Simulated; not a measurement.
# SrO6GeTe, PBE: a self-consistent calculation at fixed positions

Program: an electronic-structure code (development build), plane waves with its own PAW datasets. The cell is strained, with displaced atoms. It was generated, and needn't be a real material.

## Input

Lengths are in Å, energies in eV and positions fractional. Keys for the starting density, mixing and convergence are left out.

```yaml
crystal:
  lattice:
    - [2.744953, 4.542344, -0.140785]
    - [-2.538333, 4.423052, 0.079577]
    - [-0.235077, -0.037699, 5.626929]
  atoms:
    - { symbol: Sr, position: [0.999692, 0.008203, 0.997277] }
    - { symbol: O, position: [0.384337, 0.621907, 0.317654] }
    - { symbol: O, position: [0.994889, 0.383142, 0.304394] }
    - { symbol: O, position: [0.631546, 0.980996, 0.317396] }
    - { symbol: O, position: [0.98358, 0.625623, 0.684367] }
    - { symbol: O, position: [0.612886, 0.379712, 0.691063] }
    - { symbol: O, position: [0.384698, 0.00374, 0.674929] }
    - { symbol: Ge, position: [0.666222, 0.663388, 0.492888] }
    - { symbol: Te, position: [0.357112, 0.313535, 0.50168] }
kpoints:
  mp_grid: { grid: [4, 4, 3], shift: [0.5, 0.0, 0.0] }
magnetization:
  spin_polarized: false
scf:
  occupations: { method: fermi_dirac }
  lower_state_search: "off"
hamiltonian:
  pseudopotentials: { kind: paw }
  xc: pbe
basis:
  ecutwfc: 420
```

## Result

- Free energy: -18223.5487 eV per cell, -2024.8387 eV per atom (its zero depends on the PAW datasets)
- Energy extrapolated to zero smearing: -18223.5487 eV per cell
- Valence electrons: 76
- k-points at the start of the run: 24
- Spin: not polarised

Electrons near each atom are the smooth valence density's integral over a sphere (radii in Å: Sr 1.40, O 0.95, Ge 1.40, Te 1.40). The spheres may overlap, only waves up to 11 Å⁻¹ are summed, and the values aren't ionic charges.

| Atom | Electrons |
|---|---|
| Sr 1 | 7.95 |
| O 2 | 5.80 |
| O 3 | 5.68 |
| O 4 | 5.78 |
| O 5 | 5.66 |
| O 6 | 5.83 |
| O 7 | 5.86 |
| Ge 8 | 14.42 |
| Te 9 | 15.39 |

Long-wave Fourier components of the smooth valence density, as the integral over the cell of the density times exp(-iG·r), in electrons:

| h k l | d, Å | Re | Im |
|---|---|---|---|
| 0 0 1 | 5.612 | -30.9 | -0.41 |
| 1 0 0 | 4.631 | -11.4 | 1.53 |
| 1 1 0 | 4.479 | -9.95 | -0.08 |
| 0 1 0 | 4.453 | -8.62 | -0.80 |
| 1 0 -1 | 3.718 | 19.5 | -0.52 |
| 0 1 1 | 3.604 | 17.1 | 0.17 |
| 1 1 -1 | 3.519 | 18.6 | -0.56 |
| 1 1 1 | 3.483 | 16.0 | -0.01 |
| 1 0 1 | 3.442 | 19.4 | -1.15 |
| 0 1 -1 | 3.383 | 14.3 | -0.68 |
| 0 0 2 | 2.806 | 4.38 | 0.40 |
| 2 1 0 | 2.649 | 8.82 | -2.19 |
| 1 -1 0 | 2.633 | 10.2 | -2.16 |
| 1 2 0 | 2.549 | 8.83 | 0.50 |

This state isn't known to be the ground state.
